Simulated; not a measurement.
# Cu8Si2Ho2, PBE: a self-consistent calculation at fixed positions

Program: an electronic-structure code (development build), plane waves with its own PAW datasets. The cell is a known structure type with other elements put in, then strained and with its atoms displaced. It was generated, and needn't be a real material.

## Input

Lengths are in Å, energies in eV and positions fractional. Keys for the starting density, mixing and convergence are left out.

```yaml
crystal:
  lattice:
    - [5.35255, 0.049347, 0.052955]
    - [-2.633539, 4.753858, 0.023871]
    - [0.073971, 0.081211, 7.488884]
  atoms:
    - { symbol: Cu, position: [0.539897, 0.042361, 0.208523] }
    - { symbol: Cu, position: [0.480689, 0.499534, 0.219043] }
    - { symbol: Cu, position: [0.008221, 0.496179, 0.216214] }
    - { symbol: Cu, position: [0.025643, 0.562035, 0.789756] }
    - { symbol: Cu, position: [0.461636, 0.526652, 0.803316] }
    - { symbol: Cu, position: [0.550425, 0.021045, 0.783058] }
    - { symbol: Cu, position: [0.359248, 0.678796, 0.484852] }
    - { symbol: Cu, position: [0.675543, 0.342086, 0.496182] }
    - { symbol: Si, position: [0.395905, 0.716442, 0.025549] }
    - { symbol: Si, position: [0.694652, 0.372336, 0.003046] }
    - { symbol: Ho, position: [0.947626, 0.983762, 0.473019] }
    - { symbol: Ho, position: [0.974238, 0.005904, 0.005468] }
kpoints:
  mp_grid: { grid: [4, 4, 3], shift: [0.5, 0.0, 0.5] }
magnetization:
  spin_polarized: false
scf:
  occupations: { method: fermi_dirac }
  lower_state_search: "off"
hamiltonian:
  pseudopotentials: { kind: paw }
  xc: pbe
basis:
  ecutwfc: 420
```

## Result

- Free energy: -76906.6134 eV per cell, -6408.8844 eV per atom (its zero depends on the PAW datasets)
- Energy extrapolated to zero smearing: -76905.8637 eV per cell
- Valence electrons: 202
- k-points at the start of the run: 24
- Spin: not polarised

Electrons near each atom are the smooth valence density's integral over a sphere (radii in Å: Cu 1.40, Si 1.40, Ho 1.40). The spheres may overlap, only waves up to 11 Å⁻¹ are summed, and the values aren't ionic charges.

| Atom | Electrons |
|---|---|
| Cu 1 | 19.07 |
| Cu 2 | 19.07 |
| Cu 3 | 18.91 |
| Cu 4 | 18.67 |
| Cu 5 | 18.87 |
| Cu 6 | 18.71 |
| Cu 7 | 18.44 |
| Cu 8 | 18.42 |
| Si 9 | 4.50 |
| Si 10 | 4.04 |
| Ho 11 | 18.84 |
| Ho 12 | 19.05 |

Long-wave Fourier components of the smooth valence density, as its integral over the cell times exp(-iG·r), in electrons:

| h k l | d, Å | Re | Im |
|---|---|---|---|
| 0 0 1 | 7.487 | -3.18 | -7.25 |
| 0 1 0 | 4.777 | -17.7 | 4.96 |
| 1 0 0 | 4.705 | -20.1 | 11.0 |
| 1 -1 0 | 4.634 | -18.8 | 16.9 |
| 0 1 1 | 4.066 | -3.18 | -1.40 |
| 1 0 1 | 4.034 | 10.4 | -5.15 |
| 0 1 -1 | 3.989 | 15.6 | -2.34 |
| 1 -1 1 | 3.952 | 6.29 | -1.90 |
| 1 0 -1 | 3.935 | 5.76 | -3.18 |
| 1 -1 -1 | 3.928 | 7.39 | 4.75 |
| 0 0 2 | 3.743 | -18.7 | 10.6 |
| 0 1 2 | 2.977 | 27.9 | -2.50 |
| 1 0 2 | 2.969 | 34.2 | 9.07 |
| 1 -1 2 | 2.921 | 34.0 | 4.93 |

This state isn't known to be the ground state.
